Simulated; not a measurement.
# Pb2AgRbBr2O2, r2SCAN: a self-consistent calculation at fixed positions

Program: an electronic-structure code (development build), plane waves with its own PAW datasets. The cell is a crystal's, with a point defect. It was generated, and needn't be a real material.

## Input

Lengths are in Å, energies in eV and positions fractional. Keys for the starting density, mixing and convergence are left out.

```yaml
crystal:
  lattice:
    - [4.20947, 0.006325, -0.008868]
    - [0.006325, 4.167815, 0.003199]
    - [-0.02466, 0.008896, 11.671709]
  atoms:
    - { symbol: Pb, position: [0.272041, 0.231899, 0.892541] }
    - { symbol: Pb, position: [0.735772, 0.767538, 0.100601] }
    - { symbol: Ag, position: [0.238526, 0.244617, 0.345249] }
    - { symbol: Rb, position: [0.730823, 0.765558, 0.666195] }
    - { symbol: Br, position: [0.239547, 0.290026, 0.590126] }
    - { symbol: Br, position: [0.778182, 0.777097, 0.394774] }
    - { symbol: O, position: [0.784809, 0.246976, 0.009261] }
    - { symbol: O, position: [0.267049, 0.754937, 0.004697] }
kpoints:
  mp_grid: { grid: [4, 4, 2], shift: [0.5, 0.0, 0.5] }
magnetization:
  spin_polarized: false
scf:
  occupations: { method: fermi_dirac }
  lower_state_search: "off"
hamiltonian:
  pseudopotentials: { kind: paw }
  xc: r2scan
basis:
  ecutwfc: 500
```

## Result

- Free energy: -41449.0423 eV per cell, -5181.1303 eV per atom (its zero depends on the PAW datasets)
- Energy extrapolated to zero smearing: -41449.0422 eV per cell
- Valence electrons: 82
- k-points at the start of the run: 16
- Spin: not polarised

Electrons near each atom are the smooth valence density's integral over a sphere (radii in Å: Pb 1.40, Ag 1.40, Rb 1.40, Br 1.40, O 0.95). The spheres may overlap, only waves up to 11 Å⁻¹ are summed, and the values aren't ionic charges.

| Atom | Electrons |
|---|---|
| Pb 1 | 11.83 |
| Pb 2 | 11.92 |
| Ag 3 | 17.78 |
| Rb 4 | 7.53 |
| Br 5 | 6.20 |
| Br 6 | 6.08 |
| O 7 | 5.59 |
| O 8 | 5.59 |

Long-wave Fourier components of the smooth valence density, as its integral over the cell times exp(-iG·r), in electrons:

| h k l | d, Å | Re | Im |
|---|---|---|---|
| 0 0 1 | 11.672 | 7.44 | -8.56 |
| 0 0 2 | 5.836 | 11.5 | 9.03 |
| 1 0 0 | 4.209 | -0.12 | -9.52 |
| 0 1 0 | 4.168 | 3.12 | -9.33 |
| 1 0 -1 | 3.965 | -1.82 | 8.25 |
| 1 0 1 | 3.954 | -2.60 | 3.89 |
| 0 1 1 | 3.927 | 0.85 | 5.10 |
| 0 1 -1 | 3.923 | 2.47 | 6.94 |
| 0 0 3 | 3.890 | 25.2 | -4.64 |
| 1 0 -2 | 3.421 | -26.5 | 1.29 |
| 1 0 2 | 3.407 | 27.0 | 3.83 |
| 0 1 2 | 3.394 | 26.3 | 4.19 |
| 0 1 -2 | 3.389 | -26.1 | 1.28 |
| 1 1 0 | 2.966 | -28.0 | -1.12 |

This state isn't known to be the ground state.
